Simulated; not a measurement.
# Ge4Nd4Co4, PBE: a self-consistent calculation at fixed positions

Program: an electronic-structure code (development build), plane waves with its own PAW datasets. The cell matches entry 1528195 of the Crystallography Open Database, at 1.013 times its volume per atom.

## Input

Lengths are in Å, energies in eV and positions fractional. Keys for the starting density, mixing and convergence are left out.

```yaml
crystal:
  lattice:
    - [8.31517911, 0.0, 0.0]
    - [0.0, 4.15758955, 0.0]
    - [0.0, 0.0, 6.81382732]
  atoms:
    - { symbol: Ge, position: [0.0, 0.5, 0.81] }
    - { symbol: Ge, position: [0.5, 0.5, 0.81] }
    - { symbol: Ge, position: [0.25, 0.0, 0.19] }
    - { symbol: Ge, position: [0.75, 0.0, 0.19] }
    - { symbol: Nd, position: [0.0, 0.5, 0.31], spin: 3.0 }
    - { symbol: Nd, position: [0.5, 0.5, 0.31], spin: -3.0 }
    - { symbol: Nd, position: [0.25, 0.0, 0.69], spin: 3.0 }
    - { symbol: Nd, position: [0.75, 0.0, 0.69], spin: -3.0 }
    - { symbol: Co, position: [0.0, 0.0, 0.0], spin: 3.0 }
    - { symbol: Co, position: [0.5, 0.0, 0.0], spin: -3.0 }
    - { symbol: Co, position: [0.25, 0.5, 0.0], spin: 3.0 }
    - { symbol: Co, position: [0.75, 0.5, 0.0], spin: -3.0 }
kpoints:
  mp_grid: { grid: [2, 4, 3], shift: [0.5, 0.0, 0.0] }
magnetization:
  spin_polarized: true
scf:
  occupations: { method: fermi_dirac, width: 0.0133 }
hamiltonian:
  pseudopotentials: { kind: paw }
  xc: pbe
basis:
  ecutwfc: 420
```

## Result

- Free energy: -67015.1209 eV per cell, -5584.5934 eV per atom (its zero depends on the PAW datasets)
- Energy extrapolated to zero smearing: -67015.1174 eV per cell
- Valence electrons: 180
- k-points at the start of the run: 12 (the crystal's symmetry wasn't imposed)
- Spin: collinear
- Total spin moment of the cell: about -10.8 μB

Electrons near each atom are the smooth valence density's integral over a sphere (radii in Å: Ge 1.40, Nd 1.40, Co 1.39). The spheres may overlap, only waves up to 11 Å⁻¹ are summed, and the values aren't ionic charges. The spin moments are the program's own, from other spheres that don't overlap.

| Atom | Electrons | Spin moment, μB |
|---|---|---|
| Ge 1 | 13.20 | 0.01 |
| Ge 2 | 13.20 | 0.01 |
| Ge 3 | 13.20 | 0.01 |
| Ge 4 | 13.20 | 0.01 |
| Nd 5 | 11.64 | -3.20 |
| Nd 6 | 11.64 | -3.20 |
| Nd 7 | 11.64 | -3.20 |
| Nd 8 | 11.64 | -3.20 |
| Co 9 | 16.83 | 0.77 |
| Co 10 | 16.83 | 0.77 |
| Co 11 | 16.83 | 0.77 |
| Co 12 | 16.83 | 0.77 |

Long-wave Fourier components of the smooth valence density, as its integral over the cell times exp(-iG·r), in electrons:

| h k l | d, Å | Re | Im |
|---|---|---|---|
| 0 0 1 | 6.814 | 65.6 | 0.00 |
| 2 0 1 | 3.549 | 0.00 | 9.93 |
| 2 0 -1 | 3.549 | 0.00 | -9.94 |
| 0 1 1 | 3.549 | 0.00 | -9.94 |
| 0 1 -1 | 3.549 | 0.00 | 9.94 |
| 0 0 2 | 3.407 | 0.52 | 0.00 |
| 2 1 0 | 2.940 | -13.8 | 0.00 |
| 2 -1 0 | 2.940 | -13.8 | 0.00 |
| 2 1 1 | 2.699 | 42.7 | 0.00 |
| 2 1 -1 | 2.699 | 42.7 | 0.00 |
| 2 -1 1 | 2.699 | 42.7 | 0.00 |
| 2 -1 -1 | 2.699 | 42.7 | 0.00 |
| 2 0 2 | 2.635 | 0.00 | 39.3 |
| 2 0 -2 | 2.635 | 0.00 | -39.3 |

This state isn't known to be the ground state. An open f shell has many self-consistent states, and a run often ends in a higher one.
